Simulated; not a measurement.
# Bi2Si2, r2SCAN: a self-consistent calculation at fixed positions

Program: an electronic-structure code (development build), plane waves with its own PAW datasets. The cell is a known structure type with other elements put in, then strained and with its atoms displaced. It was generated, and needn't be a real material.

## Input

Lengths are in Å, energies in eV and positions fractional. Keys for the starting density, mixing and convergence are left out.

```yaml
crystal:
  lattice:
    - [2.394024, 3.975503, 0.048032]
    - [-2.304044, 3.923553, 0.079472]
    - [-0.050685, 0.118675, 7.461389]
  atoms:
    - { symbol: Bi, position: [0.312416, 0.334244, 0.409106] }
    - { symbol: Bi, position: [0.638751, 0.67921, 0.882792] }
    - { symbol: Si, position: [0.400352, 0.301229, 0.999106] }
    - { symbol: Si, position: [0.696068, 0.642728, 0.512987] }
kpoints:
  mp_grid: { grid: [5, 5, 3], shift: [0.0, 0.5, 0.0] }
magnetization:
  spin_polarized: false
scf:
  occupations: { method: fermi_dirac }
  lower_state_search: "off"
hamiltonian:
  pseudopotentials: { kind: paw }
  xc: r2scan
basis:
  ecutwfc: 500
```

## Result

- Free energy: -26097.2188 eV per cell, -6524.3047 eV per atom (its zero depends on the PAW datasets)
- Energy extrapolated to zero smearing: -26097.1752 eV per cell
- Valence electrons: 38
- k-points at the start of the run: 38
- Spin: not polarised

Electrons near each atom are the smooth valence density's integral over a sphere (radii in Å: Bi 1.40, Si 1.40). The spheres may overlap, only waves up to 11 Å⁻¹ are summed, and the values aren't ionic charges.

| Atom | Electrons |
|---|---|
| Bi 1 | 12.83 |
| Bi 2 | 12.91 |
| Si 3 | 3.02 |
| Si 4 | 3.07 |

Long-wave Fourier components of the smooth valence density, as its integral over the cell times exp(-iG·r), in electrons:

| h k l | d, Å | Re | Im |
|---|---|---|---|
| 0 0 1 | 7.458 | -1.32 | 2.02 |
| 1 0 0 | 4.077 | -12.7 | -0.90 |
| 0 1 0 | 3.997 | -11.3 | 0.10 |
| 1 1 0 | 3.947 | -11.8 | -0.95 |
| 0 0 2 | 3.729 | 8.30 | 18.1 |
| 1 0 1 | 3.584 | -11.7 | 8.00 |
| 1 0 -1 | 3.571 | 7.40 | 12.2 |
| 0 1 1 | 3.565 | -8.64 | 10.0 |
| 1 1 1 | 3.536 | 11.9 | -9.27 |
| 0 1 -1 | 3.482 | 11.3 | 10.4 |
| 1 1 -1 | 3.443 | -7.38 | -9.90 |
| 0 1 2 | 2.766 | -3.27 | -8.40 |
| 1 0 2 | 2.758 | -1.74 | -8.97 |
| 1 1 2 | 2.755 | -1.52 | -5.02 |

This state isn't known to be the ground state.
